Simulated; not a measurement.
# Ti2La3N6, r2SCAN: a self-consistent calculation at fixed positions

Program: an electronic-structure code (development build), plane waves with its own PAW datasets. The cell is a known structure type with other elements put in, then strained and with its atoms displaced. It was generated, and needn't be a real material.

## Input

Lengths are in Å, energies in eV and positions fractional. Keys for the starting density, mixing and convergence are left out.

```yaml
crystal:
  lattice:
    - [0.02921, 4.043044, -0.012402]
    - [4.113812, 0.02921, 0.021838]
    - [2.017439, 2.066834, -10.081266]
  atoms:
    - { symbol: Ti, position: [0.393512, 0.406969, 0.202598] }
    - { symbol: Ti, position: [0.603525, 0.588525, 0.800535] }
    - { symbol: La, position: [0.992954, 0.996629, 0.998751] }
    - { symbol: La, position: [0.821037, 0.812095, 0.36087] }
    - { symbol: La, position: [0.17111, 0.175089, 0.640556] }
    - { symbol: "N", position: [0.303358, 0.307016, 0.394935] }
    - { symbol: "N", position: [0.700168, 0.707179, 0.60305] }
    - { symbol: "N", position: [0.915278, 0.415317, 0.169204] }
    - { symbol: "N", position: [0.420096, 0.907185, 0.166988] }
    - { symbol: "N", position: [0.09186, 0.590023, 0.831753] }
    - { symbol: "N", position: [0.573716, 0.0788, 0.833871] }
kpoints:
  mp_grid: { grid: [5, 5, 2], shift: [0.0, 0.0, 0.5] }
magnetization:
  spin_polarized: false
scf:
  occupations: { method: fermi_dirac, width: 0.0249 }
  lower_state_search: "off"
hamiltonian:
  pseudopotentials: { kind: paw }
  xc: r2scan
basis:
  ecutwfc: 500
```

## Result

- Free energy: -26129.0612 eV per cell, -2375.3692 eV per atom (its zero depends on the PAW datasets)
- Energy extrapolated to zero smearing: -26129.0583 eV per cell
- Valence electrons: 87
- k-points at the start of the run: 25
- Spin: not polarised

Electrons near each atom are the smooth valence density's integral over a sphere (radii in Å: Ti 1.40, La 1.40, N 1.02). The spheres may overlap, only waves up to 11 Å⁻¹ are summed, and the values aren't ionic charges.

| Atom | Electrons |
|---|---|
| Ti 1 | 11.62 |
| Ti 2 | 11.54 |
| La 3 | 8.23 |
| La 4 | 8.17 |
| La 5 | 8.15 |
| N 6 | 4.80 |
| N 7 | 4.78 |
| N 8 | 4.85 |
| N 9 | 4.83 |
| N 10 | 4.86 |
| N 11 | 4.84 |

Long-wave Fourier components of the smooth valence density, as its integral over the cell times exp(-iG·r), in electrons:

| h k l | d, Å | Re | Im |
|---|---|---|---|
| 0 0 1 | 10.085 | 6.03 | -0.01 |
| 0 0 2 | 5.043 | -18.1 | 0.54 |
| 0 1 0 | 4.039 | -6.22 | 0.69 |
| 0 1 1 | 4.022 | -5.00 | 0.87 |
| 1 0 1 | 3.969 | -6.11 | 0.12 |
| 1 0 0 | 3.959 | -5.35 | -0.01 |
| 0 1 -1 | 3.526 | 6.25 | -0.63 |
| 0 1 2 | 3.492 | 8.16 | -0.35 |
| 1 0 2 | 3.474 | 7.04 | 0.12 |
| 1 0 -1 | 3.455 | 6.70 | -0.12 |
| 0 0 3 | 3.362 | -11.7 | 0.56 |
| 1 1 1 | 2.904 | 18.6 | 0.46 |
| 0 1 -2 | 2.896 | 17.3 | 0.83 |
| 0 1 3 | 2.865 | 17.0 | -0.07 |

This state isn't known to be the ground state.
